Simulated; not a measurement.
# KF6P, a composed functional: a self-consistent calculation at fixed positions

Program: an electronic-structure code (development build), plane waves with its own PAW datasets. The cell is a known structure type with other elements put in, then strained and with its atoms displaced. It was generated, and needn't be a real material.

## Input

Lengths are in Å, energies in eV and positions fractional. Keys for the starting density, mixing and convergence are left out.

```yaml
crystal:
  lattice:
    - [0.049244, 4.088671, 4.109978]
    - [4.043376, 0.058632, 4.100589]
    - [4.103287, 4.139194, -0.001279]
  atoms:
    - { symbol: K, position: [0.481548, 0.487519, 0.508659] }
    - { symbol: F, position: [0.790568, 0.198305, 0.203409] }
    - { symbol: F, position: [0.185669, 0.802394, 0.221761] }
    - { symbol: F, position: [0.228875, 0.800761, 0.79025] }
    - { symbol: F, position: [0.792002, 0.198973, 0.776806] }
    - { symbol: F, position: [0.19777, 0.227554, 0.782167] }
    - { symbol: F, position: [0.792377, 0.795494, 0.208999] }
    - { symbol: P, position: [0.044524, 0.993524, 0.980898] }
kpoints:
  mp_grid: { grid: [4, 4, 4], shift: [0.5, 0.5, 0.0] }
magnetization:
  spin_polarized: false
scf:
  occupations: { method: methfessel_paxton, width: 0.0795 }
  lower_state_search: "off"
hamiltonian:
  pseudopotentials: { kind: paw }
  xc:
    exchange: { pbe: { weight: 1.0, kappa: 0.97, mu: 0.1829 } }
    correlation: pbe
basis:
  ecutwfc: 420
```

## Result

- Free energy: -7115.8571 eV per cell, -889.4821 eV per atom (its zero depends on the PAW datasets)
- Energy extrapolated to zero smearing: -7115.8571 eV per cell
- Valence electrons: 56
- k-points at the start of the run: 32
- Spin: not polarised

Electrons near each atom are the smooth valence density's integral over a sphere (radii in Å: K 1.40, F 0.96, P 1.39). The spheres may overlap, only waves up to 11 Å⁻¹ are summed, and the values aren't ionic charges.

| Atom | Electrons |
|---|---|
| K 1 | 7.98 |
| F 2 | 6.75 |
| F 3 | 6.83 |
| F 4 | 6.85 |
| F 5 | 6.70 |
| F 6 | 6.82 |
| F 7 | 6.70 |
| P 8 | 9.10 |

Long-wave Fourier components of the smooth valence density, as its integral over the cell times exp(-iG·r), in electrons:

| h k l | d, Å | Re | Im |
|---|---|---|---|
| 0 0 1 | 4.754 | 4.53 | 0.74 |
| 1 1 1 | 4.752 | 6.85 | -1.20 |
| 1 0 0 | 4.675 | 6.28 | -0.95 |
| 0 1 0 | 4.661 | 6.78 | -0.69 |
| 1 1 0 | 4.106 | 22.2 | 1.26 |
| 1 0 1 | 4.083 | 22.4 | -0.53 |
| 0 1 1 | 4.048 | 22.8 | -0.28 |
| 1 1 2 | 2.914 | -1.51 | -0.04 |
| 2 1 1 | 2.898 | -1.87 | -1.70 |
| 0 1 -1 | 2.892 | -2.24 | 1.42 |
| 1 0 -1 | 2.886 | -2.23 | 1.80 |
| 1 2 1 | 2.879 | -0.79 | 2.75 |
| 1 -1 0 | 2.837 | -1.06 | 0.87 |
| 2 1 2 | 2.481 | -1.63 | -2.24 |

This state isn't known to be the ground state.
